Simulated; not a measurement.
# O8Lu2V2, r2SCAN with spin-orbit coupling: a self-consistent calculation at fixed positions

Program: an electronic-structure code (development build), plane waves with its own PAW datasets. The cell is strained, with displaced atoms. It was generated, and needn't be a real material.

## Input

Lengths are in Å, energies in eV and positions fractional. Keys for the starting density, mixing and convergence are left out.

```yaml
crystal:
  lattice:
    - [-3.45487429, 3.44477222, 3.07038185]
    - [3.48542222, -3.46106642, 3.12342923]
    - [3.45659011, 3.46278224, -3.08883457]
  atoms:
    - { symbol: O, position: [0.55347242, 0.35639857, 0.19573263] }
    - { symbol: O, position: [0.11036337, 0.41782898, 0.3117284] }
    - { symbol: O, position: [0.16581343, 0.35072763, 0.81383959] }
    - { symbol: O, position: [0.10842226, 0.79159467, 0.70493918] }
    - { symbol: O, position: [0.21835191, 0.91302549, 0.30151658] }
    - { symbol: O, position: [0.6531813, 0.45415848, 0.81230254] }
    - { symbol: O, position: [0.58457476, 0.90391442, 0.67986017] }
    - { symbol: O, position: [0.65290854, 0.84184057, 0.18595827] }
    - { symbol: Lu, position: [0.00265361, 0.00616839, 0.99678237] }
    - { symbol: Lu, position: [0.76105123, 0.25401433, 0.50142697] }
    - { symbol: V, position: [0.49724856, 0.509054, 0.01910177] }
    - { symbol: V, position: [0.24434095, 0.75254385, 0.50749428] }
kpoints:
  mp_grid: { grid: [4, 4, 4], shift: [0.5, 0.5, 0.5] }
magnetization:
  noncollinear: true
  spin_orbit: true
scf:
  occupations: { method: fermi_dirac, width: 0.1391 }
hamiltonian:
  pseudopotentials: { kind: paw_fr }
  xc: r2scan
basis:
  ecutwfc: 500
```

## Result

- Free energy: -39833.8825 eV per cell, -3319.4902 eV per atom (its zero depends on the PAW datasets)
- Energy extrapolated to zero smearing: -39833.8825 eV per cell
- Valence electrons: 124
- k-points at the start of the run: 32
- Spin: spinor wavefunctions, with every site's spin moment under 0.01 μB

Electrons near each atom are the smooth valence density's integral over a sphere (radii in Å: O 0.95, Lu 1.40, V 1.40). The spheres may overlap, only waves up to 11 Å⁻¹ are summed, and the values aren't ionic charges.

| Atom | Electrons |
|---|---|
| O 1 | 5.92 |
| O 2 | 5.87 |
| O 3 | 5.94 |
| O 4 | 5.94 |
| O 5 | 5.79 |
| O 6 | 5.77 |
| O 7 | 5.91 |
| O 8 | 5.95 |
| Lu 9 | 22.89 |
| Lu 10 | 22.88 |
| V 11 | 16.54 |
| V 12 | 16.24 |

Long-wave Fourier components of the smooth valence density, as its integral over the cell times exp(-iG·r), in electrons:

| h k l | d, Å | Re | Im |
|---|---|---|---|
| 0 0 1 | 4.898 | 0.47 | -0.30 |
| 1 -1 0 | 4.895 | -0.60 | 1.19 |
| 0 1 0 | 4.644 | 6.96 | -7.79 |
| 0 1 -1 | 4.623 | 7.76 | 5.97 |
| 1 0 0 | 4.599 | 8.32 | 6.35 |
| 1 0 -1 | 4.599 | 5.79 | -9.73 |
| 1 -1 -1 | 3.471 | 59.6 | 1.81 |
| 1 -1 1 | 3.454 | 59.9 | -1.84 |
| 1 1 -1 | 3.097 | 1.09 | -0.04 |
| 1 -2 0 | 2.785 | 2.56 | -2.93 |
| 0 1 1 | 2.781 | 3.20 | 4.54 |
| 1 -2 1 | 2.776 | 2.28 | 3.52 |
| 0 1 -2 | 2.767 | 1.60 | -4.89 |
| 1 0 1 | 2.767 | 3.09 | -2.03 |

This state isn't known to be the ground state.
